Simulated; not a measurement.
# NCs, PBEsol with spin-orbit coupling: a self-consistent calculation at fixed positions

Program: an electronic-structure code (development build), plane waves with its own PAW datasets. The cell is strained, with displaced atoms. It was generated, and needn't be a real material.

## Input

Lengths are in Å, energies in eV and positions fractional. Keys for the starting density, mixing and convergence are left out.

```yaml
crystal:
  lattice:
    - [4.2975, 0.076063, 0.169897]
    - [0.076063, 4.556711, 0.044605]
    - [0.169897, 0.044605, 4.621874]
  atoms:
    - { symbol: "N", position: [0.521751, 0.502352, 0.483908] }
    - { symbol: Cs, position: [0.010604, 0.960374, 0.903475] }
kpoints:
  mp_grid: { grid: [4, 4, 4], shift: [0.5, 0.5, 0.5] }
magnetization:
  noncollinear: true
  spin_orbit: true
scf:
  occupations: { method: fermi_dirac }
hamiltonian:
  pseudopotentials: { kind: paw_fr }
  xc: pbesol
basis:
  ecutwfc: 420
```

## Result

- Free energy: -5964.1092 eV per cell, -2982.0546 eV per atom (its zero depends on the PAW datasets)
- Energy extrapolated to zero smearing: -5963.9788 eV per cell
- Valence electrons: 14
- k-points at the start of the run: 32
- Spin: spinor wavefunctions, with every site's spin moment under 0.01 μB

Electrons near each atom are the smooth valence density's integral over a sphere (radii in Å: N 1.02, Cs 1.40). The spheres may overlap, only waves up to 11 Å⁻¹ are summed, and the values aren't ionic charges.

| Atom | Electrons |
|---|---|
| N 1 | 4.18 |
| Cs 2 | 6.66 |

Long-wave Fourier components of the smooth valence density, as its integral over the cell times exp(-iG·r), in electrons:

| h k l | d, Å | Re | Im |
|---|---|---|---|
| 0 0 1 | 4.611 | 0.06 | 2.62 |
| 0 1 0 | 4.554 | 0.80 | 1.37 |
| 1 0 0 | 4.287 | 0.81 | 0.25 |
| 0 1 1 | 3.269 | 5.83 | 2.96 |
| 1 0 1 | 3.265 | 6.56 | 1.68 |
| 0 1 -1 | 3.212 | 6.65 | -1.60 |
| 1 1 0 | 3.175 | 6.70 | 0.09 |
| 1 -1 0 | 3.071 | 6.30 | -1.37 |
| 1 0 -1 | 3.027 | 5.59 | -2.67 |
| 1 1 1 | 2.702 | -1.20 | 1.84 |
| 1 -1 1 | 2.607 | -0.70 | 0.68 |
| 1 1 -1 | 2.535 | -0.77 | -0.15 |
| 1 -1 -1 | 2.507 | -1.39 | -0.95 |
| 0 0 2 | 2.305 | 2.80 | 1.77 |

A later search on this cell and these settings reached a lower state, so the state above isn't the ground state.
